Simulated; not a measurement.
# Al2N2, PBE: a self-consistent calculation at fixed positions

Program: an electronic-structure code (development build), plane waves with its own PAW datasets. The cell is strained, with displaced atoms. It was generated, and needn't be a real material.

## Input

Lengths are in Å, energies in eV and positions fractional. Keys for the starting density, mixing and convergence are left out.

```yaml
crystal:
  lattice:
    - [1.559866, 2.716432, 0.001491]
    - [-1.550202, 2.710853, 0.004135]
    - [-0.004317, 0.005304, 5.114775]
  atoms:
    - { symbol: Al, position: [0.335695, 0.336091, 0.99201] }
    - { symbol: Al, position: [0.693505, 0.668065, 0.49675] }
    - { symbol: "N", position: [0.335184, 0.326491, 0.374676] }
    - { symbol: "N", position: [0.648942, 0.690663, 0.879661] }
kpoints:
  mp_grid: { grid: [7, 7, 4], shift: [0.0, 0.0, 0.0] }
magnetization:
  spin_polarized: false
scf:
  occupations: { method: fermi_dirac }
  lower_state_search: "off"
hamiltonian:
  pseudopotentials: { kind: paw }
  xc: pbe
basis:
  ecutwfc: 420
```

## Result

- Free energy: -1848.3726 eV per cell, -462.0932 eV per atom (its zero depends on the PAW datasets)
- Energy extrapolated to zero smearing: -1848.3726 eV per cell
- Valence electrons: 16
- k-points at the start of the run: 99
- Spin: not polarised

Electrons near each atom are the smooth valence density's integral over a sphere (radii in Å: Al 1.40, N 1.02). The spheres may overlap, only waves up to 11 Å⁻¹ are summed, and the values aren't ionic charges.

| Atom | Electrons |
|---|---|
| Al 1 | 3.34 |
| Al 2 | 3.27 |
| N 3 | 5.13 |
| N 4 | 5.15 |

Long-wave Fourier components of the smooth valence density, as its integral over the cell times exp(-iG·r), in electrons:

| h k l | d, Å | Re | Im |
|---|---|---|---|
| 0 0 1 | 5.115 | 0.09 | -0.06 |
| 1 1 0 | 2.714 | -3.85 | 0.04 |
| 1 0 0 | 2.703 | -3.88 | -0.17 |
| 0 1 0 | 2.694 | -2.98 | 0.16 |
| 0 0 2 | 2.557 | 0.57 | 6.25 |
| 1 1 1 | 2.399 | 3.34 | -3.26 |
| 1 1 -1 | 2.395 | -3.38 | -3.29 |
| 1 0 -1 | 2.390 | 3.05 | 3.34 |
| 1 0 1 | 2.389 | -3.52 | 3.05 |
| 0 1 1 | 2.386 | -3.40 | 3.73 |
| 0 1 -1 | 2.381 | 3.74 | 3.28 |
| 1 1 2 | 1.863 | 0.00 | -2.01 |
| 1 1 -2 | 1.859 | 0.00 | 1.79 |
| 1 0 -2 | 1.858 | -0.10 | 2.03 |

This state isn't known to be the ground state.
